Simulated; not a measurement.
# P2Ba3O8, a composed functional: a self-consistent calculation at fixed positions

Program: an electronic-structure code (development build), plane waves with its own PAW datasets. The cell is disordered. It was generated, and needn't be a real material.

## Input

Lengths are in Å, energies in eV and positions fractional. Keys for the starting density, mixing and convergence are left out.

```yaml
crystal:
  lattice:
    - [5.610068, 0.435072, -0.722665]
    - [-0.010293, 6.140736, -0.730564]
    - [0.826274, -1.038593, 6.307834]
  atoms:
    - { symbol: P, position: [0.565161, 0.870709, 0.312436] }
    - { symbol: P, position: [0.712739, 0.342409, 0.798133] }
    - { symbol: Ba, position: [0.937513, 0.160741, 0.363112] }
    - { symbol: Ba, position: [0.705407, 0.849529, 0.760755] }
    - { symbol: Ba, position: [0.391749, 0.437397, 0.228851] }
    - { symbol: O, position: [0.290022, 0.28997, 0.800589] }
    - { symbol: O, position: [0.396732, 0.143593, 0.527546] }
    - { symbol: O, position: [0.991129, 0.428531, 0.994243] }
    - { symbol: O, position: [0.7273, 0.615366, 0.060972] }
    - { symbol: O, position: [0.096719, 0.071209, 0.733215] }
    - { symbol: O, position: [0.413583, 0.509161, 0.718527] }
    - { symbol: O, position: [0.00283, 0.726471, 0.109723] }
    - { symbol: O, position: [0.210997, 0.845057, 0.50221] }
kpoints:
  mp_grid: { grid: [3, 3, 3], shift: [0.0, 0.0, 0.5] }
magnetization:
  spin_polarized: false
scf:
  occupations: { method: fermi_dirac }
  lower_state_search: "off"
hamiltonian:
  pseudopotentials: { kind: paw }
  xc: { exchange: rpw86, correlation: pbe }
basis:
  ecutwfc: 420
```

## Result

- Free energy: -24121.1646 eV per cell, -1855.4742 eV per atom (its zero depends on the PAW datasets)
- Energy extrapolated to zero smearing: -24121.0252 eV per cell
- Valence electrons: 88
- k-points at the start of the run: 14
- Spin: not polarised

Electrons near each atom are the smooth valence density's integral over a sphere (radii in Å: P 1.39, Ba 1.40, O 0.95). The spheres may overlap, only waves up to 11 Å⁻¹ are summed, and the values aren't ionic charges.

| Atom | Electrons |
|---|---|
| P 1 | 4.54 |
| P 2 | 4.57 |
| Ba 3 | 7.44 |
| Ba 4 | 7.39 |
| Ba 5 | 7.42 |
| O 6 | 5.35 |
| O 7 | 5.49 |
| O 8 | 5.47 |
| O 9 | 5.57 |
| O 10 | 5.40 |
| O 11 | 5.46 |
| O 12 | 5.41 |
| O 13 | 5.39 |

Long-wave Fourier components of the smooth valence density, as the integral over the cell of the density times exp(-iG·r), in electrons:

| h k l | d, Å | Re | Im |
|---|---|---|---|
| 0 0 1 | 6.195 | 0.23 | 6.52 |
| 0 1 0 | 5.920 | -3.23 | -3.62 |
| 1 0 0 | 5.650 | 0.37 | -4.47 |
| 0 1 -1 | 5.029 | -25.3 | 1.40 |
| 1 1 0 | 4.285 | -3.24 | -0.19 |
| 1 0 1 | 4.206 | 12.1 | 7.06 |
| 1 0 -1 | 4.144 | 4.13 | 15.1 |
| 1 -1 0 | 3.914 | 15.0 | -1.74 |
| 1 1 -1 | 3.883 | -12.4 | 3.69 |
| 0 1 1 | 3.789 | -11.1 | 7.36 |
| 1 -1 1 | 3.642 | 1.45 | 8.34 |
| 1 1 1 | 3.249 | -8.19 | -0.26 |
| 0 1 -2 | 3.121 | -9.22 | -0.01 |
| 0 0 2 | 3.098 | -5.19 | -3.22 |

This state isn't known to be the ground state.
